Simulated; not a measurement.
# PdTe2La, a composed functional: a self-consistent calculation at fixed positions

Program: an electronic-structure code (development build), plane waves with its own PAW datasets. The cell is a known structure type with other elements put in, then strained and with its atoms displaced. It was generated, and needn't be a real material.

## Input

Lengths are in Å, energies in eV and positions fractional. Keys for the starting density, mixing and convergence are left out.

```yaml
crystal:
  lattice:
    - [2.212465, 3.771935, 0.010157]
    - [-2.191558, 3.759864, -0.001333]
    - [-2.178491, 1.258145, 7.653525]
  atoms:
    - { symbol: Pd, position: [0.488281, 0.99686, 0.501083] }
    - { symbol: Te, position: [0.255637, 0.480371, 0.786677] }
    - { symbol: Te, position: [0.743717, 0.524488, 0.217946] }
    - { symbol: La, position: [0.001192, 0.992795, 0.000332] }
kpoints:
  mp_grid: { grid: [3, 3, 2], shift: [0, 0, 0] }
magnetization:
  spin_polarized: false
scf:
  occupations: { method: fermi_dirac }
hamiltonian:
  pseudopotentials: { kind: paw }
  xc: { exchange: pbesol, correlation: pbesol, exx: { coeff: 0.198 } }
basis:
  ecutwfc: 420
```

## Result

The hybrid ran on the mesh above. Its free energy and density were then corrected to a 5×5×3 mesh, by adding the change that a PBEsol run showed between the two meshes.

- Free energy: -26951.9429 eV per cell, -6737.9857 eV per atom (its zero depends on the PAW datasets)
- Valence electrons: 61
- k-points at the start of the run: 10
- Spin: not polarised

Electrons near each atom are the smooth valence density's integral over a sphere (radii in Å: Pd 1.40, Te 1.40, La 1.40). The spheres may overlap, only waves up to 11 Å⁻¹ are summed, and the values aren't ionic charges.

| Atom | Electrons |
|---|---|
| Pd 1 | 16.87 |
| Te 2 | 14.22 |
| Te 3 | 14.21 |
| La 4 | 8.29 |

Long-wave Fourier components of the smooth valence density, as its integral over the cell times exp(-iG·r), in electrons:

| h k l | d, Å | Re | Im |
|---|---|---|---|
| 0 0 1 | 7.658 | -1.42 | 0.00 |
| 0 0 2 | 3.829 | -1.16 | 0.39 |
| 1 0 0 | 3.763 | -8.89 | -1.04 |
| 0 1 1 | 3.740 | -9.81 | 0.12 |
| 1 1 0 | 3.715 | -10.3 | -1.01 |
| 1 0 -1 | 3.611 | -2.99 | 0.68 |
| 0 1 0 | 3.605 | -3.09 | 0.83 |
| 1 1 1 | 3.581 | -3.19 | 1.93 |
| 1 0 1 | 3.184 | 35.7 | 0.54 |
| 0 1 2 | 3.160 | 35.2 | -0.58 |
| 1 1 -1 | 3.146 | 34.9 | 1.41 |
| 0 1 -1 | 2.930 | -14.1 | -0.12 |
| 1 0 -2 | 2.925 | -14.8 | -1.24 |
| 1 1 2 | 2.916 | -13.7 | -0.53 |

This state isn't known to be the ground state.
